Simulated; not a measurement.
# Sn2N4F4C4, a composed functional: a self-consistent calculation at fixed positions

Program: an electronic-structure code (development build), plane waves with its own PAW datasets. The cell is disordered. It was generated, and needn't be a real material.

## Input

Lengths are in Å, energies in eV and positions fractional. Keys for the starting density, mixing and convergence are left out.

```yaml
crystal:
  lattice:
    - [6.784529, 0.800396, -0.453616]
    - [-1.027587, 5.972546, -0.87694]
    - [-0.437606, 1.60666, 5.438963]
  atoms:
    - { symbol: Sn, position: [0.112468, 0.130141, 0.166248] }
    - { symbol: Sn, position: [0.843227, 0.011922, 0.663787] }
    - { symbol: "N", position: [0.752023, 0.357987, 0.943279] }
    - { symbol: "N", position: [0.386892, 0.741765, 0.125862] }
    - { symbol: "N", position: [0.495691, 0.367425, 0.197866] }
    - { symbol: "N", position: [0.452866, 0.970589, 0.454085] }
    - { symbol: F, position: [0.852252, 0.398359, 0.320259] }
    - { symbol: F, position: [0.656899, 0.462382, 0.556127] }
    - { symbol: C, position: [0.38197, 0.604647, 0.653318] }
    - { symbol: C, position: [0.039507, 0.654154, 0.498361] }
    - { symbol: C, position: [0.010356, 0.660018, 0.058847] }
    - { symbol: C, position: [0.677616, 0.986908, 0.142513] }
    - { symbol: F, position: [0.470477, 0.205236, 0.741914] }
    - { symbol: F, position: [0.173259, 0.302779, 0.606225] }
kpoints:
  mp_grid: { grid: [3, 3, 3], shift: [0.0, 0.0, 0.5] }
magnetization:
  spin_polarized: false
scf:
  occupations: { method: fermi_dirac, width: 0.0238 }
  lower_state_search: "off"
hamiltonian:
  pseudopotentials: { kind: paw }
  xc: { exchange: slater, correlation: vwn5 }
basis:
  ecutwfc: 420
```

## Result

- Free energy: -17350.0610 eV per cell, -1239.2901 eV per atom (its zero depends on the PAW datasets)
- Energy extrapolated to zero smearing: -17350.0488 eV per cell
- Valence electrons: 92
- k-points at the start of the run: 14
- Spin: not polarised

Electrons near each atom are the smooth valence density's integral over a sphere (radii in Å: Sn 1.40, N 1.02, F 0.96, C 1.06). The spheres may overlap, only waves up to 11 Å⁻¹ are summed, and the values aren't ionic charges.

| Atom | Electrons |
|---|---|
| Sn 1 | 11.80 |
| Sn 2 | 11.80 |
| N 3 | 4.03 |
| N 4 | 4.04 |
| N 5 | 3.98 |
| N 6 | 4.10 |
| F 7 | 6.50 |
| F 8 | 6.45 |
| C 9 | 2.72 |
| C 10 | 2.84 |
| C 11 | 2.86 |
| C 12 | 2.84 |
| F 13 | 6.46 |
| F 14 | 6.51 |

Long-wave Fourier components of the smooth valence density, as its integral over the cell times exp(-iG·r), in electrons:

| h k l | d, Å | Re | Im |
|---|---|---|---|
| 1 0 0 | 6.805 | 3.07 | 5.80 |
| 0 1 0 | 6.051 | 3.01 | -21.0 |
| 0 0 1 | 5.594 | -10.2 | -1.23 |
| 1 -1 0 | 4.584 | 3.90 | -0.53 |
| 1 0 -1 | 4.553 | 7.44 | 1.42 |
| 1 1 0 | 4.462 | 6.17 | -4.29 |
| 0 1 1 | 4.448 | 5.73 | 4.63 |
| 1 0 1 | 4.121 | -4.45 | -9.47 |
| 1 -1 -1 | 3.908 | 2.70 | -6.15 |
| 0 1 -1 | 3.834 | 1.41 | -0.75 |
| 1 1 1 | 3.563 | -15.4 | -1.28 |
| 1 1 -1 | 3.418 | 22.6 | -2.83 |
| 2 0 0 | 3.403 | 2.79 | 1.77 |
| 1 -1 1 | 3.268 | -3.30 | 3.09 |

This state isn't known to be the ground state.
